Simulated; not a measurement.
# S8CuFeCr4, PBE: a self-consistent calculation at fixed positions

Program: an electronic-structure code (development build), plane waves with its own PAW datasets. The cell is a crystal's, with a point defect. It was generated, and needn't be a real material.

## Input

Lengths are in Å, energies in eV and positions fractional. Keys for the starting density, mixing and convergence are left out.

```yaml
crystal:
  lattice:
    - [-0.01075, 4.889483, 4.88161]
    - [4.903139, -0.001498, 4.872358]
    - [4.888748, 4.865839, 0.012894]
  atoms:
    - { symbol: S, position: [0.590333, 0.646414, 0.56989] }
    - { symbol: S, position: [0.131576, 0.611228, 0.613113] }
    - { symbol: S, position: [0.635487, 0.599274, 0.153492] }
    - { symbol: S, position: [0.636968, 0.173927, 0.606925] }
    - { symbol: S, position: [0.175484, 0.145364, 0.089825] }
    - { symbol: S, position: [0.628976, 0.113041, 0.130307] }
    - { symbol: S, position: [0.11708, 0.134632, 0.592979] }
    - { symbol: Cu, position: [0.141762, 0.599791, 0.133529] }
    - { symbol: S, position: [0.783515, 0.727581, 0.781354] }
    - { symbol: Fe, position: [0.968923, 0.023272, 0.99664] }
    - { symbol: Cr, position: [0.410596, 0.372376, 0.362908] }
    - { symbol: Cr, position: [0.899397, 0.37457, 0.35192] }
    - { symbol: Cr, position: [0.346275, 0.367799, 0.886587] }
    - { symbol: Cr, position: [0.40606, 0.874995, 0.361919] }
kpoints:
  mp_grid: { grid: [3, 3, 3], shift: [0.0, 0.0, 0.5] }
magnetization:
  spin_polarized: false
scf:
  occupations: { method: fermi_dirac }
  lower_state_search: "off"
hamiltonian:
  pseudopotentials: { kind: paw }
  xc: pbe
basis:
  ecutwfc: 420
```

## Result

- Free energy: -31830.1416 eV per cell, -2273.5815 eV per atom (its zero depends on the PAW datasets)
- Energy extrapolated to zero smearing: -31829.8167 eV per cell
- Valence electrons: 139
- k-points at the start of the run: 14
- Spin: not polarised

Electrons near each atom are the smooth valence density's integral over a sphere (radii in Å: S 1.32, Cu 1.40, Fe 1.40, Cr 1.40). The spheres may overlap, only waves up to 11 Å⁻¹ are summed, and the values aren't ionic charges.

| Atom | Electrons |
|---|---|
| S 1 | 5.68 |
| S 2 | 5.59 |
| S 3 | 5.72 |
| S 4 | 5.45 |
| S 5 | 5.81 |
| S 6 | 5.81 |
| S 7 | 5.46 |
| Cu 8 | 18.63 |
| S 9 | 5.60 |
| Fe 10 | 16.07 |
| Cr 11 | 13.60 |
| Cr 12 | 13.83 |
| Cr 13 | 13.98 |
| Cr 14 | 14.09 |

Long-wave Fourier components of the smooth valence density, as its integral over the cell times exp(-iG·r), in electrons:

| h k l | d, Å | Re | Im |
|---|---|---|---|
| 1 0 0 | 5.656 | 3.80 | -20.1 |
| 0 1 0 | 5.641 | -15.9 | -10.2 |
| 1 1 1 | 5.639 | -0.28 | 24.9 |
| 0 0 1 | 5.619 | 7.36 | -27.7 |
| 0 1 1 | 4.901 | 8.05 | 10.9 |
| 1 0 1 | 4.878 | 13.4 | -7.47 |
| 1 1 0 | 4.870 | 4.46 | 13.5 |
| 1 -1 0 | 3.466 | 2.55 | 9.84 |
| 1 2 1 | 3.456 | 3.83 | 4.15 |
| 2 1 1 | 3.455 | 27.2 | 4.43 |
| 1 0 -1 | 3.454 | 26.9 | -6.31 |
| 1 1 2 | 3.449 | 28.2 | -2.80 |
| 0 1 -1 | 3.439 | 3.07 | -7.90 |
| 1 -1 -1 | 2.957 | 13.0 | -18.9 |

This state isn't known to be the ground state.
